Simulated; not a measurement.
# P10Nd3, PBE: a self-consistent calculation at fixed positions

Program: an electronic-structure code (development build), plane waves with its own PAW datasets. The cell is a crystal's, with a point defect. It was generated, and needn't be a real material.

## Input

Lengths are in Å, energies in eV and positions fractional. Keys for the starting density, mixing and convergence are left out.

```yaml
crystal:
  lattice:
    - [6.840637, 3.720233, -0.001448]
    - [6.929069, -3.872388, 0.023387]
    - [3.368723, -0.018293, -6.162263]
  atoms:
    - { symbol: P, position: [0.738062, 0.231567, 0.527476] }
    - { symbol: P, position: [0.22709, 0.731422, 0.533955] }
    - { symbol: P, position: [0.405224, 0.937305, 0.271087] }
    - { symbol: P, position: [0.952291, 0.38826, 0.26868] }
    - { symbol: Nd, position: [0.70647, 0.713669, 0.025476] }
    - { symbol: P, position: [0.186268, 0.194316, 0.041256] }
    - { symbol: P, position: [0.652025, 0.185981, 0.264044] }
    - { symbol: P, position: [0.201476, 0.648228, 0.266694] }
    - { symbol: Nd, position: [0.407564, 0.411569, 0.800754] }
    - { symbol: Nd, position: [0.999981, 0.005476, 0.999636] }
    - { symbol: P, position: [0.393332, 0.087397, 0.508375] }
    - { symbol: P, position: [0.085251, 0.385101, 0.508283] }
    - { symbol: P, position: [0.50852, 0.51181, 0.050049] }
kpoints:
  mp_grid: { grid: [3, 3, 3], shift: [0.5, 0.0, 0.0] }
magnetization:
  spin_polarized: false
scf:
  occupations: { method: fermi_dirac }
  lower_state_search: "off"
hamiltonian:
  pseudopotentials: { kind: paw }
  xc: pbe
basis:
  ecutwfc: 420
```

## Result

- Free energy: -29546.6215 eV per cell, -2272.8170 eV per atom (its zero depends on the PAW datasets)
- Energy extrapolated to zero smearing: -29545.6701 eV per cell
- Valence electrons: 92
- k-points at the start of the run: 14
- Spin: not polarised

Electrons near each atom are the smooth valence density's integral over a sphere (radii in Å: P 1.39, Nd 1.40). The spheres may overlap, only waves up to 11 Å⁻¹ are summed, and the values aren't ionic charges.

| Atom | Electrons |
|---|---|
| P 1 | 4.51 |
| P 2 | 4.54 |
| P 3 | 4.66 |
| P 4 | 4.79 |
| Nd 5 | 11.71 |
| P 6 | 4.76 |
| P 7 | 4.69 |
| P 8 | 4.70 |
| Nd 9 | 11.79 |
| Nd 10 | 11.64 |
| P 11 | 4.50 |
| P 12 | 4.48 |
| P 13 | 4.82 |

Long-wave Fourier components of the smooth valence density, as its integral over the cell times exp(-iG·r), in electrons:

| h k l | d, Å | Re | Im |
|---|---|---|---|
| 0 1 0 | 6.496 | -3.37 | -5.03 |
| 1 0 0 | 6.364 | -3.76 | -4.81 |
| 0 0 1 | 6.168 | 16.3 | -6.98 |
| 1 1 0 | 6.045 | 7.33 | 1.74 |
| 1 1 1 | 5.976 | -7.61 | 0.69 |
| 0 1 1 | 5.169 | 7.69 | 1.94 |
| 1 0 1 | 5.138 | 7.73 | 2.64 |
| 0 1 -1 | 3.999 | -1.96 | 13.8 |
| 1 0 -1 | 3.950 | -2.55 | 13.1 |
| 1 2 1 | 3.907 | 17.7 | -8.71 |
| 2 1 1 | 3.836 | 16.6 | -7.68 |
| 1 -1 0 | 3.796 | 13.5 | 2.03 |
| 1 2 0 | 3.594 | 8.03 | -10.3 |
| 1 1 -1 | 3.551 | 10.9 | -8.71 |

This state isn't known to be the ground state.
